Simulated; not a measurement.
# F6CdRu, PBE with spin-orbit coupling: a self-consistent calculation at fixed positions

Program: an electronic-structure code (development build), plane waves with its own PAW datasets. The cell is a known structure type with other elements put in, then strained and with its atoms displaced. It was generated, and needn't be a real material.

## Input

Lengths are in Å, energies in eV and positions fractional. Keys for the starting density, mixing and convergence are left out.

```yaml
crystal:
  lattice:
    - [5.167171, -0.018203, -0.002214]
    - [-2.59935, 4.469996, 0.000281]
    - [-2.590949, 1.495158, 4.896454]
  atoms:
    - { symbol: F, position: [0.223381, 0.077805, 0.777562] }
    - { symbol: F, position: [0.913088, 0.388765, 0.805634] }
    - { symbol: F, position: [0.616644, 0.76323, 0.785068] }
    - { symbol: F, position: [0.735705, 0.899666, 0.246935] }
    - { symbol: F, position: [0.123225, 0.641961, 0.217019] }
    - { symbol: F, position: [0.405095, 0.233612, 0.236168] }
    - { symbol: Cd, position: [0.528624, 0.478645, 0.54487] }
    - { symbol: Ru, position: [0.004503, 0.036328, 0.980485], spin: 2, spin_axis: [-0.45155, 0.26057, 0.85335] }
kpoints:
  mp_grid: { grid: [4, 4, 4], shift: [0.5, 0.5, 0.5] }
magnetization:
  noncollinear: true
  spin_orbit: true
scf:
  occupations: { method: fermi_dirac }
hamiltonian:
  pseudopotentials: { kind: paw_fr }
  xc: pbe
basis:
  ecutwfc: 420
```

## Result

- Free energy: -18984.9038 eV per cell, -2373.1130 eV per atom (its zero depends on the PAW datasets)
- Energy extrapolated to zero smearing: -18984.8268 eV per cell
- Valence electrons: 78
- k-points at the start of the run: 64
- Spin: spinor wavefunctions
- Total spin moment of the cell: about (-1.8, 0.3, 0.9) μB

Electrons near each atom are the smooth valence density's integral over a sphere (radii in Å: F 0.96, Cd 1.40, Ru 1.40). The spheres may overlap, only waves up to 11 Å⁻¹ are summed, and the values aren't ionic charges. The spin moments are the program's own, under a smooth weight round each atom that overlaps its neighbours', so an atom can show some of a neighbour's spin and they needn't add up to the total.

| Atom | Electrons | Spin moment (x, y, z), μB |
|---|---|---|
| F 1 | 6.75 | -0.16, 0.03, 0.08 |
| F 2 | 6.80 | -0.21, 0.04, 0.10 |
| F 3 | 6.70 | -0.14, 0.02, 0.07 |
| F 4 | 6.65 | -0.06, 0.01, 0.03 |
| F 5 | 6.65 | -0.09, 0.02, 0.05 |
| F 6 | 6.67 | -0.13, 0.02, 0.06 |
| Cd 7 | 18.75 | -0.01, 0.00, 0.01 |
| Ru 8 | 15.57 | -1.17, 0.21, 0.58 |

Long-wave Fourier components of the smooth valence density, as its integral over the cell times exp(-iG·r), in electrons:

| h k l | d, Å | Re | Im |
|---|---|---|---|
| 0 0 1 | 4.896 | 3.18 | 5.48 |
| 1 -1 -1 | 4.290 | -4.03 | -0.13 |
| 0 1 0 | 4.269 | -1.24 | -3.10 |
| 1 0 0 | 4.264 | -3.44 | 2.15 |
| 1 -1 0 | 3.827 | 26.7 | -2.37 |
| 1 0 -1 | 3.812 | 30.0 | -2.96 |
| 0 1 1 | 3.812 | 27.6 | -3.78 |
| 1 -1 -2 | 2.842 | 20.9 | 2.24 |
| 0 1 -1 | 2.835 | 16.7 | 2.50 |
| 1 0 1 | 2.833 | 19.4 | -2.64 |
| 1 -2 -1 | 2.585 | 7.53 | -0.58 |
| 2 -1 -1 | 2.583 | 1.79 | -3.11 |
| 1 1 0 | 2.570 | 7.13 | -2.96 |
| 1 -1 1 | 2.457 | -4.85 | 10.2 |

This state isn't known to be the ground state.
